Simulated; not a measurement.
# ReF6Rb2, PBE with spin-orbit coupling: a self-consistent calculation at fixed positions

Program: an electronic-structure code (development build), plane waves with its own PAW datasets. The cell is strained, with displaced atoms. It was generated, and needn't be a real material.

## Input

Lengths are in Å, energies in eV and positions fractional. Keys for the starting density, mixing and convergence are left out.

```yaml
crystal:
  lattice:
    - [2.847784, 5.2162, 0.053532]
    - [-3.141686, 5.385884, -0.001029]
    - [0.042953, 0.023863, 4.776684]
  atoms:
    - { symbol: Re, position: [0.994056, 0.013397, 0.96558] }
    - { symbol: F, position: [0.31618, 0.831457, 0.1833] }
    - { symbol: F, position: [0.871444, 0.335626, 0.263053] }
    - { symbol: F, position: [0.873176, 0.813464, 0.250782] }
    - { symbol: F, position: [0.120265, 0.15122, 0.761766] }
    - { symbol: F, position: [0.165097, 0.705899, 0.753822] }
    - { symbol: F, position: [0.716058, 0.140754, 0.779656] }
    - { symbol: Rb, position: [0.370624, 0.301782, 0.258761] }
    - { symbol: Rb, position: [0.627448, 0.693485, 0.685549] }
kpoints:
  mp_grid: { grid: [4, 4, 4], shift: [0.5, 0.0, 0.5] }
magnetization:
  noncollinear: true
  spin_orbit: true
scf:
  occupations: { method: gaussian, width: 0.0709 }
hamiltonian:
  pseudopotentials: { kind: paw_fr }
  xc: pbe
basis:
  ecutwfc: 420
```

## Result

- Free energy: -22282.7115 eV per cell, -2475.8568 eV per atom (its zero depends on the PAW datasets)
- Energy extrapolated to zero smearing: -22282.6927 eV per cell
- Valence electrons: 75
- k-points at the start of the run: 32
- Spin: spinor wavefunctions, with every site's spin moment under 0.01 μB

Electrons near each atom are the smooth valence density's integral over a sphere (radii in Å: Re 1.40, F 0.96, Rb 1.40). The spheres may overlap, only waves up to 11 Å⁻¹ are summed, and the values aren't ionic charges.

| Atom | Electrons |
|---|---|
| Re 1 | 15.23 |
| F 2 | 6.74 |
| F 3 | 6.66 |
| F 4 | 6.67 |
| F 5 | 6.91 |
| F 6 | 6.75 |
| F 7 | 6.93 |
| Rb 8 | 7.46 |
| Rb 9 | 7.47 |

Long-wave Fourier components of the smooth valence density, as its integral over the cell times exp(-iG·r), in electrons:

| h k l | d, Å | Re | Im |
|---|---|---|---|
| 0 1 0 | 5.338 | 15.8 | 1.17 |
| 1 1 0 | 5.295 | 16.6 | -2.85 |
| 1 0 0 | 5.087 | 15.7 | 0.16 |
| 0 0 1 | 4.776 | 12.0 | 2.00 |
| 0 1 -1 | 3.579 | 12.7 | -6.48 |
| 1 1 1 | 3.565 | 13.4 | 6.90 |
| 0 1 1 | 3.540 | 11.8 | 4.56 |
| 1 1 -1 | 3.527 | 11.0 | -6.57 |
| 1 0 1 | 3.519 | 9.61 | -0.60 |
| 1 0 -1 | 3.446 | 9.01 | -4.91 |
| 1 2 0 | 3.118 | 7.25 | 1.51 |
| 1 -1 0 | 2.991 | 5.06 | 1.78 |
| 2 1 0 | 2.968 | 6.48 | -3.92 |
| 0 2 0 | 2.669 | -14.2 | -1.37 |

A later search on this cell and these settings reached a state 69 meV per atom lower, so the state above isn't the ground state.
